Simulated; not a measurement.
# MnO6, r2SCAN: a self-consistent calculation at fixed positions

Program: an electronic-structure code (development build), plane waves with its own PAW datasets. The system is an isolated atom, molecule or cluster in a periodic box.

## Input

Lengths are in Å, energies in eV and positions fractional. Keys for the starting density, mixing and convergence are left out.

```yaml
crystal:
  lattice:
    - [11.605795, 0.0, 0.0]
    - [0.0, 11.605795, 0.0]
    - [0.0, 0.0, 11.605795]
  atoms:
    - { symbol: Mn, position: [0.5, 0.5, 0.5] }
    - { symbol: O, position: [0.64735738, 0.5, 0.5] }
    - { symbol: O, position: [0.5, 0.64735738, 0.5] }
    - { symbol: O, position: [0.35264262, 0.5, 0.5] }
    - { symbol: O, position: [0.5, 0.35264262, 0.5] }
    - { symbol: O, position: [0.5, 0.5, 0.64735738] }
    - { symbol: O, position: [0.5, 0.5, 0.35264262] }
kpoints:
  mp_grid: { grid: [1, 1, 1], shift: [0.0, 0.0, 0.0] }
magnetization:
  spin_polarized: false
scf:
  occupations: { method: fermi_dirac }
  lower_state_search: "off"
hamiltonian:
  pseudopotentials: { kind: paw }
  xc: r2scan
basis:
  ecutwfc: 500
```

## Result

- Free energy: -7292.7704 eV per cell, -1041.8243 eV per atom (its zero depends on the PAW datasets)
- Energy extrapolated to zero smearing: -7292.6266 eV per cell
- Valence electrons: 51
- k-points at the start of the run: 1
- Spin: not polarised

Electrons near each atom are the smooth valence density's integral over a sphere (radii in Å: Mn 1.40, O 0.95). The spheres may overlap, only waves up to 11 Å⁻¹ are summed, and the values aren't ionic charges.

| Atom | Electrons |
|---|---|
| Mn 1 | 18.73 |
| O 2 | 5.40 |
| O 3 | 5.40 |
| O 4 | 5.40 |
| O 5 | 5.40 |
| O 6 | 5.40 |
| O 7 | 5.40 |

Long-wave Fourier components of the smooth valence density, as its integral over the cell times exp(-iG·r), in electrons:

| h k l | d, Å | Re | Im |
|---|---|---|---|
| 0 0 1 | 11.606 | -44.9 | 0.00 |
| 0 1 0 | 11.606 | -44.9 | 0.00 |
| 1 0 0 | 11.606 | -44.9 | 0.00 |
| 0 1 1 | 8.207 | 39.1 | 0.00 |
| 0 1 -1 | 8.207 | 39.1 | 0.00 |
| 1 0 1 | 8.207 | 39.1 | 0.00 |
| 1 0 -1 | 8.207 | 39.1 | 0.00 |
| 1 1 0 | 8.207 | 39.1 | 0.00 |
| 1 -1 0 | 8.207 | 39.1 | 0.00 |
| 1 1 1 | 6.701 | -33.6 | 0.00 |
| 1 1 -1 | 6.701 | -33.6 | 0.00 |
| 1 -1 1 | 6.701 | -33.6 | 0.00 |
| 1 -1 -1 | 6.701 | -33.6 | 0.00 |
| 0 0 2 | 5.803 | 32.0 | 0.00 |

This state isn't known to be the ground state.
